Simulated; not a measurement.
# Se2Na4, r2SCAN: a self-consistent calculation at fixed positions

Program: an electronic-structure code (development build), plane waves with its own PAW datasets. The cell is a known structure type with other elements put in, at an estimated volume, with no exact symmetry. It was generated, and needn't be a real material.

## Input

Lengths are in Å, energies in eV and positions fractional. Keys for the starting density, mixing and convergence are left out.

```yaml
crystal:
  lattice:
    - [-3.59104243, 0.03603209, 3.47321185]
    - [3.51755048, 0.0039089, 3.3997199]
    - [-0.03212319, 7.00232814, 0.03994099]
  atoms:
    - { symbol: Se, position: [0.96454, 0.933138, 0.96206] }
    - { symbol: Se, position: [0.530191, 0.479296, 0.45814] }
    - { symbol: Na, position: [0.911781, 0.470687, 0.190793] }
    - { symbol: Na, position: [0.474186, 0.914404, 0.727187] }
    - { symbol: Na, position: [0.060604, 0.569839, 0.793431] }
    - { symbol: Na, position: [0.502733, 0.974705, 0.268327] }
kpoints:
  mp_grid: { grid: [4, 4, 3], shift: [0.5, 0.0, 0.5] }
magnetization:
  spin_polarized: false
scf:
  occupations: { method: cold, width: 0.2852 }
  lower_state_search: "off"
hamiltonian:
  pseudopotentials: { kind: paw }
  xc: r2scan
basis:
  ecutwfc: 500
```

## Result

- Free energy: -16916.2549 eV per cell, -2819.3758 eV per atom (its zero depends on the PAW datasets)
- Energy extrapolated to zero smearing: -16916.2549 eV per cell
- Valence electrons: 68
- k-points at the start of the run: 24
- Spin: not polarised

Electrons near each atom are the smooth valence density's integral over a sphere (radii in Å: Se 1.40, Na 1.40). The spheres may overlap, only waves up to 11 Å⁻¹ are summed, and the values aren't ionic charges.

| Atom | Electrons |
|---|---|
| Se 1 | 15.15 |
| Se 2 | 15.05 |
| Na 3 | 8.33 |
| Na 4 | 8.24 |
| Na 5 | 8.55 |
| Na 6 | 8.27 |

Long-wave Fourier components of the smooth valence density, as the integral over the cell of the density times exp(-iG·r), in electrons:

| h k l | d, Å | Re | Im |
|---|---|---|---|
| 0 0 1 | 7.002 | 3.12 | -0.17 |
| 1 0 0 | 4.993 | -1.68 | 5.87 |
| 0 1 0 | 4.889 | -1.41 | 10.9 |
| 1 0 1 | 4.093 | 38.2 | 8.48 |
| 1 0 -1 | 4.037 | 23.1 | -5.94 |
| 0 1 1 | 4.012 | 9.27 | 12.0 |
| 0 1 -1 | 4.005 | 26.2 | 0.93 |
| 1 -1 0 | 3.554 | -3.68 | -5.36 |
| 0 0 2 | 3.501 | -3.63 | 10.1 |
| 1 1 0 | 3.436 | -0.77 | 1.34 |
| 1 -1 1 | 3.180 | -5.63 | -0.68 |
| 1 -1 -1 | 3.158 | 1.54 | 0.09 |
| 1 1 1 | 3.098 | -11.0 | 8.55 |
| 1 1 -1 | 3.071 | 3.75 | 6.57 |

This state isn't known to be the ground state.
